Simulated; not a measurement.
# Sn4Nb10Sb2, a composed functional: a self-consistent calculation at fixed positions

Program: an electronic-structure code (development build), plane waves with its own PAW datasets. The cell is a known structure type with other elements put in, at an estimated volume. It was generated, and needn't be a real material.

## Input

Lengths are in Å, energies in eV and positions fractional. Keys for the starting density, mixing and convergence are left out.

```yaml
crystal:
  lattice:
    - [0.0, 0.0, 5.277913]
    - [5.414021, -5.414021, 2.638956]
    - [5.414021, 5.414021, -2.638956]
  atoms:
    - { symbol: Sn, position: [0.6683, 0.5, 0.8366] }
    - { symbol: Sn, position: [0.1683, 0.1634, 0.5] }
    - { symbol: Sn, position: [0.3317, 0.5, 0.1634] }
    - { symbol: Sn, position: [0.8317, 0.8366, 0.5] }
    - { symbol: Nb, position: [0.21346, 0.85692, 0.28384] }
    - { symbol: Nb, position: [0.07038, 0.71616, 0.85692] }
    - { symbol: Nb, position: [0.78654, 0.14308, 0.71616] }
    - { symbol: Nb, position: [0.92962, 0.28384, 0.14308] }
    - { symbol: Nb, position: [0.28654, 0.28384, 0.85692] }
    - { symbol: Nb, position: [0.42962, 0.85692, 0.71616] }
    - { symbol: Nb, position: [0.71346, 0.71616, 0.14308] }
    - { symbol: Nb, position: [0.57038, 0.14308, 0.28384] }
    - { symbol: Nb, position: [0.75, 0.5, 0.5] }
    - { symbol: Nb, position: [0.25, 0.5, 0.5] }
    - { symbol: Sb, position: [0.25, 0.0, 0.0] }
    - { symbol: Sb, position: [0.75, 0.0, 0.0] }
kpoints:
  mp_grid: { grid: [4, 3, 3], shift: [0.0, 0.5, 0.5] }
magnetization:
  spin_polarized: false
scf:
  occupations: { method: methfessel_paxton, width: 0.158 }
  lower_state_search: "off"
hamiltonian:
  pseudopotentials: { kind: paw }
  xc: { exchange: { rpbe: 0.12, pbe: 0.88 }, correlation: lda }
basis:
  ecutwfc: 420
```

## Result

- Free energy: -83398.2459 eV per cell, -5212.3904 eV per atom (its zero depends on the PAW datasets)
- Energy extrapolated to zero smearing: -83398.2464 eV per cell
- Valence electrons: 216
- k-points at the start of the run: 14
- Spin: not polarised

Electrons near each atom are the smooth valence density's integral over a sphere (radii in Å: Sn 1.40, Nb 1.40, Sb 1.40). The spheres may overlap, only waves up to 11 Å⁻¹ are summed, and the values aren't ionic charges.

| Atom | Electrons |
|---|---|
| Sn 1 | 12.58 |
| Sn 2 | 12.58 |
| Sn 3 | 12.58 |
| Sn 4 | 12.58 |
| Nb 5 | 11.37 |
| Nb 6 | 11.37 |
| Nb 7 | 11.37 |
| Nb 8 | 11.37 |
| Nb 9 | 11.37 |
| Nb 10 | 11.37 |
| Nb 11 | 11.37 |
| Nb 12 | 11.37 |
| Nb 13 | 11.42 |
| Nb 14 | 11.42 |
| Sb 15 | 13.84 |
| Sb 16 | 13.84 |

Long-wave Fourier components of the smooth valence density, as its integral over the cell times exp(-iG·r), in electrons:

| h k l | d, Å | Re | Im |
|---|---|---|---|
| 0 0 1 | 7.657 | 10.8 | 0.00 |
| 0 1 0 | 7.657 | 10.8 | 0.00 |
| 0 1 -1 | 5.414 | 10.8 | 0.00 |
| 0 1 1 | 5.414 | 10.8 | 0.00 |
| 0 0 2 | 3.828 | 9.76 | 0.00 |
| 0 2 0 | 3.828 | 9.76 | 0.00 |
| 1 1 -2 | 3.568 | -9.73 | 0.00 |
| 1 -1 -1 | 3.568 | -9.72 | 0.00 |
| 1 0 1 | 3.568 | -9.73 | 0.00 |
| 1 0 -2 | 3.568 | 9.74 | 0.00 |
| 1 1 1 | 3.568 | 9.72 | 0.00 |
| 1 2 0 | 3.568 | -9.74 | 0.00 |
| 1 2 -1 | 3.568 | 9.73 | 0.00 |
| 1 -1 0 | 3.568 | 9.73 | 0.00 |

This state isn't known to be the ground state.
